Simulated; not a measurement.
# O2CuSc, r2SCANh: a self-consistent calculation at fixed positions

Program: an electronic-structure code (development build), plane waves with its own PAW datasets. The cell is a known structure type with other elements put in, at an estimated volume. It was generated, and needn't be a real material.

## Input

Lengths are in Å, energies in eV and positions fractional. Keys for the starting density, mixing and convergence are left out.

```yaml
crystal:
  lattice:
    - [1.540562, 2.668326, 0.0]
    - [-1.540562, 2.668326, 0.0]
    - [0.0, -1.778884, 5.127181]
  atoms:
    - { symbol: O, position: [0.2268, 0.2268, 0.6804] }
    - { symbol: O, position: [0.7732, 0.7732, 0.3196] }
    - { symbol: Cu, position: [0.0, 0.0, 0.0], spin: 1.0 }
    - { symbol: Sc, position: [0.5, 0.5, 0.5] }
kpoints:
  mp_grid: { grid: [4, 4, 2], shift: [0, 0, 0] }
magnetization:
  spin_polarized: true
scf:
  occupations: { method: fermi_dirac }
hamiltonian:
  pseudopotentials: { kind: paw }
  xc: r2scanh
basis:
  ecutwfc: 500
```

## Result

The hybrid ran on the mesh above. Its free energy and density were then corrected to a 7×7×4 mesh, by adding the change that an r2SCAN run showed between the two meshes.

- Free energy: -9911.0849 eV per cell, -2477.7712 eV per atom (its zero depends on the PAW datasets)
- Valence electrons: 42
- k-points at the start of the run: 14
- Spin: collinear, with every site's spin moment under 0.01 μB

Electrons near each atom are the smooth valence density's integral over a sphere (radii in Å: O 0.95, Cu 1.40, Sc 1.40). The spheres may overlap, only waves up to 11 Å⁻¹ are summed, and the values aren't ionic charges.

| Atom | Electrons |
|---|---|
| O 1 | 5.83 |
| O 2 | 5.83 |
| Cu 3 | 18.21 |
| Sc 4 | 10.75 |

Long-wave Fourier components of the smooth valence density, as its integral over the cell times exp(-iG·r), in electrons:

| h k l | d, Å | Re | Im |
|---|---|---|---|
| 0 0 1 | 5.127 | 3.73 | 0.00 |
| 1 1 -1 | 2.629 | 9.37 | 0.00 |
| 0 1 0 | 2.629 | 9.37 | 0.00 |
| 1 0 0 | 2.629 | 9.37 | 0.00 |
| 0 0 2 | 2.564 | 13.9 | 0.00 |
| 1 1 0 | 2.521 | 11.2 | 0.00 |
| 0 1 -1 | 2.521 | 11.2 | 0.00 |
| 1 0 -1 | 2.521 | 11.2 | 0.00 |
| 1 1 -2 | 2.192 | 22.8 | 0.00 |
| 0 1 1 | 2.192 | 22.8 | 0.00 |
| 1 0 1 | 2.192 | 22.8 | 0.00 |
| 1 1 1 | 2.016 | 11.7 | 0.00 |
| 0 1 -2 | 2.016 | 11.7 | 0.00 |
| 1 0 -2 | 2.016 | 11.7 | 0.00 |

This state isn't known to be the ground state.
